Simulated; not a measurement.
# LiBa2IrHg6, a composed functional: a self-consistent calculation at fixed positions

Program: an electronic-structure code (development build), plane waves with its own PAW datasets. The cell is a known structure type with other elements put in, at an estimated volume. It was generated, and needn't be a real material.

## Input

Lengths are in Å, energies in eV and positions fractional. Keys for the starting density, mixing and convergence are left out.

```yaml
crystal:
  lattice:
    - [0.0, 4.95629416, 4.95629416]
    - [4.95629416, 0.0, 4.95629416]
    - [4.95629416, 4.95629416, 0.0]
  atoms:
    - { symbol: Li, position: [0.5, 0.5, 0.5] }
    - { symbol: Ba, position: [0.25, 0.25, 0.25] }
    - { symbol: Ba, position: [0.75, 0.75, 0.75] }
    - { symbol: Ir, position: [0.0, 0.0, 0.0] }
    - { symbol: Hg, position: [0.767, 0.233, 0.233] }
    - { symbol: Hg, position: [0.233, 0.767, 0.233] }
    - { symbol: Hg, position: [0.233, 0.767, 0.767] }
    - { symbol: Hg, position: [0.767, 0.233, 0.767] }
    - { symbol: Hg, position: [0.233, 0.233, 0.767] }
    - { symbol: Hg, position: [0.767, 0.767, 0.233] }
kpoints:
  mp_grid: { grid: [3, 3, 3], shift: [0.0, 0.0, 0.0] }
magnetization:
  spin_polarized: false
scf:
  occupations: { method: fermi_dirac, width: 0.062 }
  lower_state_search: "off"
hamiltonian:
  pseudopotentials: { kind: paw }
  xc:
    exchange: { pbe: { weight: 1.0, kappa: 0.476, mu: 0.1444 } }
    correlation: pbe
basis:
  ecutwfc: 420
```

## Result

- Free energy: -105822.8473 eV per cell, -10582.2847 eV per atom (its zero depends on the PAW datasets)
- Energy extrapolated to zero smearing: -105822.8097 eV per cell
- Valence electrons: 160
- k-points at the start of the run: 4
- Spin: not polarised

Electrons near each atom are the smooth valence density's integral over a sphere (radii in Å: Li 1.40, Ba 1.40, Ir 1.40, Hg 1.40). The spheres may overlap, only waves up to 11 Å⁻¹ are summed, and the values aren't ionic charges.

| Atom | Electrons |
|---|---|
| Li 1 | 3.09 |
| Ba 2 | 7.36 |
| Ba 3 | 7.36 |
| Ir 4 | 17.32 |
| Hg 5 | 18.86 |
| Hg 6 | 18.86 |
| Hg 7 | 18.86 |
| Hg 8 | 18.86 |
| Hg 9 | 18.86 |
| Hg 10 | 18.86 |

Long-wave Fourier components of the smooth valence density, as its integral over the cell times exp(-iG·r), in electrons:

| h k l | d, Å | Re | Im |
|---|---|---|---|
| 0 0 1 | 5.723 | 23.0 | 0.00 |
| 0 1 0 | 5.723 | 23.0 | 0.00 |
| 1 0 0 | 5.723 | 23.0 | 0.00 |
| 1 1 1 | 5.723 | 23.0 | 0.00 |
| 0 1 1 | 4.956 | 37.6 | 0.00 |
| 1 0 1 | 4.956 | 37.6 | 0.00 |
| 1 1 0 | 4.956 | 37.6 | 0.00 |
| 0 1 -1 | 3.505 | -4.51 | 0.00 |
| 1 0 -1 | 3.505 | -4.51 | 0.00 |
| 1 1 2 | 3.505 | -4.51 | 0.00 |
| 1 2 1 | 3.505 | -4.51 | 0.00 |
| 1 -1 0 | 3.505 | -4.51 | 0.00 |
| 2 1 1 | 3.505 | -4.51 | 0.00 |
| 1 1 -1 | 2.989 | 5.58 | 0.00 |

This state isn't known to be the ground state.
